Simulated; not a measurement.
# Ba8Zn3P8, r2SCAN: a self-consistent calculation at fixed positions

Program: an electronic-structure code (development build), plane waves with its own PAW datasets. The cell is a crystal's, with a point defect. It was generated, and needn't be a real material.

## Input

Lengths are in Å, energies in eV and positions fractional. Keys for the starting density, mixing and convergence are left out.

```yaml
crystal:
  lattice:
    - [-3.314792, -6.437931, 9.395628]
    - [6.565698, 0.003807, -0.019928]
    - [3.277125, 6.428695, 3.112271]
  atoms:
    - { symbol: Ba, position: [0.312796, 0.837798, 0.032998] }
    - { symbol: Ba, position: [0.817907, 0.832183, 0.542137] }
    - { symbol: Ba, position: [0.180489, 0.17562, 0.457689] }
    - { symbol: Ba, position: [0.683375, 0.172087, 0.968448] }
    - { symbol: Ba, position: [0.420589, 0.552082, 0.703073] }
    - { symbol: Ba, position: [0.930467, 0.543118, 0.214473] }
    - { symbol: Ba, position: [0.063557, 0.440842, 0.789024] }
    - { symbol: Ba, position: [0.559831, 0.459644, 0.277127] }
    - { symbol: Zn, position: [0.622909, 0.981051, 0.625002] }
    - { symbol: Zn, position: [0.369366, 0.990164, 0.384589] }
    - { symbol: Zn, position: [0.874319, 0.978303, 0.877389] }
    - { symbol: P, position: [0.448416, 0.094372, 0.670182] }
    - { symbol: P, position: [0.94412, 0.090976, 0.155973] }
    - { symbol: P, position: [0.053559, 0.891755, 0.839676] }
    - { symbol: P, position: [0.553407, 0.90182, 0.345381] }
    - { symbol: P, position: [0.30519, 0.318114, 0.082705] }
    - { symbol: P, position: [0.811199, 0.320087, 0.586065] }
    - { symbol: P, position: [0.188498, 0.689634, 0.409486] }
    - { symbol: P, position: [0.696787, 0.698373, 0.912462] }
kpoints:
  mp_grid: { grid: [2, 3, 3], shift: [0.0, 0.0, 0.5] }
magnetization:
  spin_polarized: false
scf:
  occupations: { method: fermi_dirac }
  lower_state_search: "off"
hamiltonian:
  pseudopotentials: { kind: paw }
  xc: r2scan
basis:
  ecutwfc: 500
```

## Result

- Free energy: -63784.8798 eV per cell, -3357.0989 eV per atom (its zero depends on the PAW datasets)
- Energy extrapolated to zero smearing: -63784.7387 eV per cell
- Valence electrons: 156
- k-points at the start of the run: 10
- Spin: not polarised

Electrons near each atom are the smooth valence density's integral over a sphere (radii in Å: Ba 1.40, Zn 1.40, P 1.39). The spheres may overlap, only waves up to 11 Å⁻¹ are summed, and the values aren't ionic charges.

| Atom | Electrons |
|---|---|
| Ba 1 | 7.40 |
| Ba 2 | 7.43 |
| Ba 3 | 7.39 |
| Ba 4 | 7.40 |
| Ba 5 | 7.43 |
| Ba 6 | 7.41 |
| Ba 7 | 7.41 |
| Ba 8 | 7.40 |
| Zn 9 | 11.48 |
| Zn 10 | 11.42 |
| Zn 11 | 11.51 |
| P 12 | 4.53 |
| P 13 | 4.43 |
| P 14 | 4.44 |
| P 15 | 4.57 |
| P 16 | 4.43 |
| P 17 | 4.50 |
| P 18 | 4.44 |
| P 19 | 4.59 |

Long-wave Fourier components of the smooth valence density, as its integral over the cell times exp(-iG·r), in electrons:

| h k l | d, Å | Re | Im |
|---|---|---|---|
| 1 0 0 | 11.254 | -7.05 | 7.20 |
| 0 0 1 | 7.066 | -7.59 | 8.14 |
| 1 0 -1 | 6.429 | 28.3 | 1.22 |
| 1 -1 -1 | 5.850 | 26.1 | -2.50 |
| 0 1 0 | 5.845 | 25.5 | 3.51 |
| 1 -1 0 | 5.682 | -6.02 | 8.57 |
| 0 1 1 | 5.657 | -8.95 | 7.32 |
| 2 0 0 | 5.627 | -0.43 | 11.8 |
| 1 0 1 | 5.621 | 0.56 | 11.3 |
| 2 -1 -1 | 4.823 | -5.36 | 5.84 |
| 1 1 0 | 4.802 | -8.87 | 6.53 |
| 2 0 -1 | 4.759 | -6.14 | 6.30 |
| 2 -1 0 | 4.542 | -2.11 | 9.32 |
| 1 1 1 | 4.515 | 1.14 | 9.32 |

This state isn't known to be the ground state.
